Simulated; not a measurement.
# Au4Er2Si4, PBE: a self-consistent calculation at fixed positions

Program: an electronic-structure code (development build), plane waves with its own PAW datasets. The cell is disordered. It was generated, and needn't be a real material.

## Input

Lengths are in Å, energies in eV and positions fractional. Keys for the starting density, mixing and convergence are left out.

```yaml
crystal:
  lattice:
    - [6.447405, 0.48569, 0.650293]
    - [0.641585, 4.926003, 0.095674]
    - [-0.827365, 0.859913, 6.163613]
  atoms:
    - { symbol: Au, position: [0.121265, 0.066715, 0.416046] }
    - { symbol: Au, position: [0.827933, 0.297178, 0.103198] }
    - { symbol: Au, position: [0.599446, 0.926176, 0.279256] }
    - { symbol: Au, position: [0.972681, 0.610471, 0.38401] }
    - { symbol: Er, position: [0.437386, 0.594943, 0.652306] }
    - { symbol: Er, position: [0.368859, 0.504441, 0.160569] }
    - { symbol: Si, position: [0.850639, 0.277118, 0.661614] }
    - { symbol: Si, position: [0.065299, 0.496511, 0.843009] }
    - { symbol: Si, position: [0.129282, 0.964973, 0.874009] }
    - { symbol: Si, position: [0.78592, 0.838294, 0.678564] }
kpoints:
  mp_grid: { grid: [3, 4, 3], shift: [0.5, 0.5, 0.0] }
magnetization:
  spin_polarized: false
scf:
  occupations: { method: fermi_dirac }
  lower_state_search: "off"
hamiltonian:
  pseudopotentials: { kind: paw }
  xc: pbe
basis:
  ecutwfc: 420
```

## Result

- Free energy: -79311.7822 eV per cell, -7931.1782 eV per atom (its zero depends on the PAW datasets)
- Energy extrapolated to zero smearing: -79311.2098 eV per cell
- Valence electrons: 136
- k-points at the start of the run: 18
- Spin: not polarised

Electrons near each atom are the smooth valence density's integral over a sphere (radii in Å: Au 1.40, Er 1.40, Si 1.40). The spheres may overlap, only waves up to 11 Å⁻¹ are summed, and the values aren't ionic charges.

| Atom | Electrons |
|---|---|
| Au 1 | 18.01 |
| Au 2 | 17.96 |
| Au 3 | 17.93 |
| Au 4 | 18.13 |
| Er 5 | 20.13 |
| Er 6 | 20.11 |
| Si 7 | 3.87 |
| Si 8 | 3.79 |
| Si 9 | 3.37 |
| Si 10 | 3.59 |

Long-wave Fourier components of the smooth valence density, as its integral over the cell times exp(-iG·r), in electrons:

| h k l | d, Å | Re | Im |
|---|---|---|---|
| 1 0 0 | 6.353 | -1.05 | -3.90 |
| 0 0 1 | 6.210 | -16.7 | -37.1 |
| 0 1 0 | 4.812 | -20.8 | 6.66 |
| 1 0 -1 | 4.561 | -14.5 | 15.9 |
| 1 0 1 | 4.330 | -2.17 | 3.07 |
| 1 1 0 | 4.293 | 17.6 | -5.95 |
| 0 1 1 | 4.104 | -16.3 | -25.0 |
| 1 1 1 | 3.698 | 18.5 | 21.5 |
| 0 1 -1 | 3.561 | -3.16 | -11.7 |
| 1 -1 0 | 3.500 | 3.27 | 25.5 |
| 1 1 -1 | 3.385 | 3.77 | -9.29 |
| 1 -1 -1 | 3.241 | -15.0 | -2.11 |
| 2 0 0 | 3.176 | 17.7 | 15.5 |
| 0 0 2 | 3.105 | -13.9 | -12.0 |

This state isn't known to be the ground state.
